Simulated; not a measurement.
# FeNaCs2F6, LDA +U: a self-consistent calculation at fixed positions

Program: an electronic-structure code (development build), plane waves with its own PAW datasets. The cell is a known structure type with other elements put in, at an estimated volume. It was generated, and needn't be a real material.

## Input

Lengths are in Å, energies in eV and positions fractional. Keys for the starting density, mixing and convergence are left out.

```yaml
crystal:
  lattice:
    - [0.0, 4.21982856, 4.21982856]
    - [4.21982856, 0.0, 4.21982856]
    - [4.21982856, 4.21982856, 0.0]
  atoms:
    - { symbol: Fe, position: [0.0, 0.0, 0.0], spin: 5.0 }
    - { symbol: Na, position: [0.5, 0.5, 0.5] }
    - { symbol: Cs, position: [0.25, 0.25, 0.25] }
    - { symbol: Cs, position: [0.75, 0.75, 0.75] }
    - { symbol: F, position: [0.773707802, 0.226292198, 0.226292198] }
    - { symbol: F, position: [0.226292198, 0.773707802, 0.773707802] }
    - { symbol: F, position: [0.226292198, 0.773707802, 0.226292198] }
    - { symbol: F, position: [0.773707802, 0.226292198, 0.773707802] }
    - { symbol: F, position: [0.226292198, 0.226292198, 0.773707802] }
    - { symbol: F, position: [0.773707802, 0.773707802, 0.226292198] }
kpoints:
  mp_grid: { grid: [4, 4, 4], shift: [0.0, 0.0, 0.0] }
magnetization:
  spin_polarized: true
scf:
  occupations: { method: fermi_dirac, width: 0.0532 }
hamiltonian:
  pseudopotentials: { kind: paw }
  xc: lda
  hubbard:
    projectors: all-electron-ortho-atomic
    sites: [{ species: Fe, l: d, u_eff: 5.75 }]
basis:
  ecutwfc: 420
```

## Result

- Free energy: -21666.4051 eV per cell, -2166.6405 eV per atom (its zero depends on the PAW datasets)
- Energy extrapolated to zero smearing: -21666.4051 eV per cell
- Valence electrons: 85
- k-points at the start of the run: 8
- Spin: collinear
- Total spin moment of the cell: about 5.0 μB

Electrons near each atom are the smooth valence density's integral over a sphere (radii in Å: Fe 1.40, Na 1.40, Cs 1.40, F 0.96). The spheres may overlap, only waves up to 11 Å⁻¹ are summed, and the values aren't ionic charges. The spin moments are the program's own, from other spheres that don't overlap.

| Atom | Electrons | Spin moment, μB |
|---|---|---|
| Fe 1 | 16.31 | 3.99 |
| Na 2 | 8.43 | 0.01 |
| Cs 3 | 6.72 | 0.00 |
| Cs 4 | 6.72 | 0.00 |
| F 5 | 6.71 | 0.09 |
| F 6 | 6.71 | 0.09 |
| F 7 | 6.71 | 0.09 |
| F 8 | 6.71 | 0.09 |
| F 9 | 6.71 | 0.09 |
| F 10 | 6.71 | 0.09 |

Eigenvalues of the Hubbard occupation matrices (spin up; spin down):

- Fe 1 3d: 0.99 0.99 1.00 1.00 1.00; 0.09 0.09 0.09 0.21 0.21

Long-wave Fourier components of the smooth valence density, as the integral over the cell of the density times exp(-iG·r), in electrons:

| h k l | d, Å | Re | Im |
|---|---|---|---|
| 0 0 1 | 4.873 | 11.5 | 0.00 |
| 0 1 0 | 4.873 | 11.5 | 0.00 |
| 1 0 0 | 4.873 | 11.5 | 0.00 |
| 1 1 1 | 4.873 | 11.5 | 0.00 |
| 0 1 1 | 4.220 | 23.3 | 0.00 |
| 1 0 1 | 4.220 | 23.3 | 0.00 |
| 1 1 0 | 4.220 | 23.3 | 0.00 |
| 0 1 -1 | 2.984 | 13.6 | 0.00 |
| 1 0 -1 | 2.984 | 13.6 | 0.00 |
| 1 1 2 | 2.984 | 13.6 | 0.00 |
| 1 2 1 | 2.984 | 13.6 | 0.00 |
| 1 -1 0 | 2.984 | 13.6 | 0.00 |
| 2 1 1 | 2.984 | 13.6 | 0.00 |
| 0 1 2 | 2.545 | 2.50 | 0.00 |

This state isn't known to be the ground state.
